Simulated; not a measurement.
# KF3V, PBE +U with spin-orbit coupling: a self-consistent calculation at fixed positions

Program: an electronic-structure code (development build), plane waves with its own PAW datasets. The cell is a known structure type with other elements put in, then strained and with its atoms displaced. It was generated, and needn't be a real material.

## Input

Lengths are in Å, energies in eV and positions fractional. Keys for the starting density, mixing and convergence are left out.

```yaml
crystal:
  lattice:
    - [4.072484, -0.021277, -0.015107]
    - [-0.021277, 4.072217, -0.033144]
    - [-0.015107, -0.033144, 4.084611]
  atoms:
    - { symbol: K, position: [0.974848, 0.01688, 0.002048] }
    - { symbol: F, position: [0.509175, 0.513768, 0.983074] }
    - { symbol: F, position: [0.012071, 0.505611, 0.467339] }
    - { symbol: F, position: [0.52476, 0.02345, 0.460789] }
    - { symbol: V, position: [0.510705, 0.498231, 0.499789], spin: 2, spin_axis: [0.99998, -0.00522, -0.00371] }
kpoints:
  mp_grid: { grid: [5, 5, 5], shift: [0.0, 0.5, 0.5] }
magnetization:
  noncollinear: true
  spin_orbit: true
scf:
  occupations: { method: fermi_dirac }
hamiltonian:
  pseudopotentials: { kind: paw_fr }
  xc: pbe
  hubbard:
    projectors: all-electron-ortho-atomic
    sites: [{ species: V, l: d, u_eff: 6.35 }]
basis:
  ecutwfc: 420
```

## Result

- Free energy: -6878.3230 eV per cell, -1375.6646 eV per atom (its zero depends on the PAW datasets)
- Energy extrapolated to zero smearing: -6878.3230 eV per cell
- Valence electrons: 43
- k-points at the start of the run: 125
- Spin: spinor wavefunctions
- Total spin moment of the cell: about (3.0, 0.0, 0.0) μB

Electrons near each atom are the smooth valence density's integral over a sphere (radii in Å: K 1.40, F 0.96, V 1.40). The spheres may overlap, only waves up to 11 Å⁻¹ are summed, and the values aren't ionic charges. The spin moments are the program's own, under a smooth weight round each atom that overlaps its neighbours', so an atom can show some of a neighbour's spin and they needn't add up to the total.

| Atom | Electrons | Spin moment (x, y, z), μB |
|---|---|---|
| K 1 | 7.85 | 0.01, 0.00, 0.00 |
| F 2 | 6.77 | 0.24, 0.00, 0.00 |
| F 3 | 6.77 | 0.24, 0.00, 0.00 |
| F 4 | 6.78 | 0.25, 0.00, 0.00 |
| V 5 | 12.52 | 2.44, -0.01, -0.01 |

Eigenvalues of the Hubbard occupation matrices (spin and orbital together):

- V 5 3d: 0.03 0.03 0.03 0.09 0.09 0.10 0.10 1.00 1.00 1.00

Long-wave Fourier components of the smooth valence density, as its integral over the cell times exp(-iG·r), in electrons:

| h k l | d, Å | Re | Im |
|---|---|---|---|
| 0 0 1 | 4.084 | -9.51 | -2.23 |
| 1 0 0 | 4.072 | -9.78 | 2.52 |
| 0 1 0 | 4.072 | -9.87 | -0.94 |
| 0 1 -1 | 2.907 | 8.00 | 1.48 |
| 1 0 -1 | 2.895 | 7.40 | 0.55 |
| 1 -1 0 | 2.895 | 7.44 | 1.06 |
| 1 0 1 | 2.873 | 7.54 | -0.31 |
| 1 1 0 | 2.864 | 7.76 | 1.24 |
| 0 1 1 | 2.860 | 7.46 | -0.20 |
| 1 -1 1 | 2.369 | 10.7 | 4.05 |
| 1 1 -1 | 2.364 | 9.96 | -4.47 |
| 1 -1 -1 | 2.355 | 10.6 | -1.09 |
| 1 1 1 | 2.327 | 10.8 | 0.53 |
| 0 0 2 | 2.042 | 20.4 | 4.38 |

This state isn't known to be the ground state.
